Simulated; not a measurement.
# Fe2AlB2, PBEsol: a self-consistent calculation at fixed positions

Program: an electronic-structure code (development build), plane waves with its own PAW datasets. The cell is strained, with displaced atoms. It was generated, and needn't be a real material.

## Input

Lengths are in Å, energies in eV and positions fractional. Keys for the starting density, mixing and convergence are left out.

```yaml
crystal:
  lattice:
    - [3.036628, -0.044865, -0.044461]
    - [1.602763, -5.660805, -0.029235]
    - [0.043466, -0.003638, -2.885305]
  atoms:
    - { symbol: Fe, position: [0.159762, 0.711346, 0.009913] }
    - { symbol: Fe, position: [0.884391, 0.29047, 0.02894] }
    - { symbol: Al, position: [0.509016, 0.98994, 0.494527] }
    - { symbol: B, position: [0.761314, 0.581827, 0.511735] }
    - { symbol: B, position: [0.297893, 0.412019, 0.490366] }
kpoints:
  mp_grid: { grid: [6, 3, 6], shift: [0.5, 0.5, 0.5] }
magnetization:
  spin_polarized: false
scf:
  occupations: { method: fermi_dirac }
  lower_state_search: "off"
hamiltonian:
  pseudopotentials: { kind: paw }
  xc: pbesol
basis:
  ecutwfc: 420
```

## Result

- Free energy: -9729.0077 eV per cell, -1945.8015 eV per atom (its zero depends on the PAW datasets)
- Energy extrapolated to zero smearing: -9728.9199 eV per cell
- Valence electrons: 41
- k-points at the start of the run: 54
- Spin: not polarised

Electrons near each atom are the smooth valence density's integral over a sphere (radii in Å: Fe 1.40, Al 1.40, B 1.15). The spheres may overlap, only waves up to 11 Å⁻¹ are summed, and the values aren't ionic charges.

| Atom | Electrons |
|---|---|
| Fe 1 | 16.22 |
| Fe 2 | 16.22 |
| Al 3 | 2.39 |
| B 4 | 3.27 |
| B 5 | 3.25 |

Long-wave Fourier components of the smooth valence density, as its integral over the cell times exp(-iG·r), in electrons:

| h k l | d, Å | Re | Im |
|---|---|---|---|
| 0 1 0 | 5.636 | -9.30 | 0.09 |
| 1 1 0 | 2.952 | 11.4 | -1.72 |
| 1 0 0 | 2.909 | 13.8 | -1.95 |
| 0 0 1 | 2.884 | 19.3 | -2.78 |
| 0 2 0 | 2.818 | -17.8 | 0.34 |
| 0 1 1 | 2.570 | -4.75 | 0.81 |
| 0 1 -1 | 2.566 | -2.17 | -0.41 |
| 1 2 0 | 2.396 | -16.8 | 2.52 |
| 1 -1 0 | 2.327 | -16.1 | 2.07 |
| 1 1 1 | 2.094 | 9.41 | -2.53 |
| 1 0 1 | 2.077 | 11.5 | -3.11 |
| 1 1 -1 | 2.034 | 10.9 | -0.30 |
| 1 0 -1 | 2.020 | 10.2 | -0.19 |
| 0 2 1 | 2.018 | -14.5 | 1.91 |

This state isn't known to be the ground state.
